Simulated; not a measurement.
# YbBiAu, r2SCAN with spin-orbit coupling: a self-consistent calculation at fixed positions

Program: an electronic-structure code (development build), plane waves with its own PAW datasets. The cell is strained, with displaced atoms. It was generated, and needn't be a real material.

## Input

Lengths are in Å, energies in eV and positions fractional. Keys for the starting density, mixing and convergence are left out.

```yaml
crystal:
  lattice:
    - [-9.0e-06, 3.312198, 3.312246]
    - [3.312246, -1.0e-05, 3.312247]
    - [3.312236, 3.312188, 1.0e-06]
  atoms:
    - { symbol: Yb, position: [0.273129, 0.249476, 0.234074] }
    - { symbol: Bi, position: [0.502038, 0.499106, 0.516317] }
    - { symbol: Au, position: [0.993716, 0.013603, 0.002133] }
kpoints:
  mp_grid: { grid: [5, 5, 5], shift: [0.0, 0.0, 0.0] }
magnetization:
  noncollinear: true
  spin_orbit: true
scf:
  occupations: { method: gaussian, width: 0.1704 }
hamiltonian:
  pseudopotentials: { kind: paw_fr }
  xc: r2scan
basis:
  ecutwfc: 500
```

## Result

- Free energy: -39298.5614 eV per cell, -13099.5205 eV per atom (its zero depends on the PAW datasets)
- Energy extrapolated to zero smearing: -39298.5328 eV per cell
- Valence electrons: 58
- k-points at the start of the run: 63
- Spin: spinor wavefunctions, with every site's spin moment under 0.01 μB

Electrons near each atom are the smooth valence density's integral over a sphere (radii in Å: Yb 1.40, Bi 1.40, Au 1.40). The spheres may overlap, only waves up to 11 Å⁻¹ are summed, and the values aren't ionic charges.

| Atom | Electrons |
|---|---|
| Yb 1 | 22.29 |
| Bi 2 | 13.13 |
| Au 3 | 17.93 |

Long-wave Fourier components of the smooth valence density, as its integral over the cell times exp(-iG·r), in electrons:

| h k l | d, Å | Re | Im |
|---|---|---|---|
| 0 1 0 | 3.825 | 4.09 | -19.8 |
| 1 0 0 | 3.825 | 1.37 | -17.6 |
| 1 1 1 | 3.825 | 4.89 | 18.8 |
| 0 0 1 | 3.825 | 6.01 | -17.6 |
| 1 1 0 | 3.312 | 4.30 | 1.82 |
| 0 1 1 | 3.312 | 4.13 | -3.92 |
| 1 0 1 | 3.312 | 4.10 | 0.11 |
| 1 2 1 | 2.342 | 28.3 | -2.42 |
| 1 0 -1 | 2.342 | 28.0 | -2.36 |
| 1 -1 0 | 2.342 | 28.2 | -1.03 |
| 2 1 1 | 2.342 | 28.2 | -3.44 |
| 0 1 -1 | 2.342 | 28.3 | -1.36 |
| 1 1 2 | 2.342 | 28.3 | -1.05 |
| 0 2 1 | 1.997 | 1.32 | 10.9 |

This state isn't known to be the ground state.
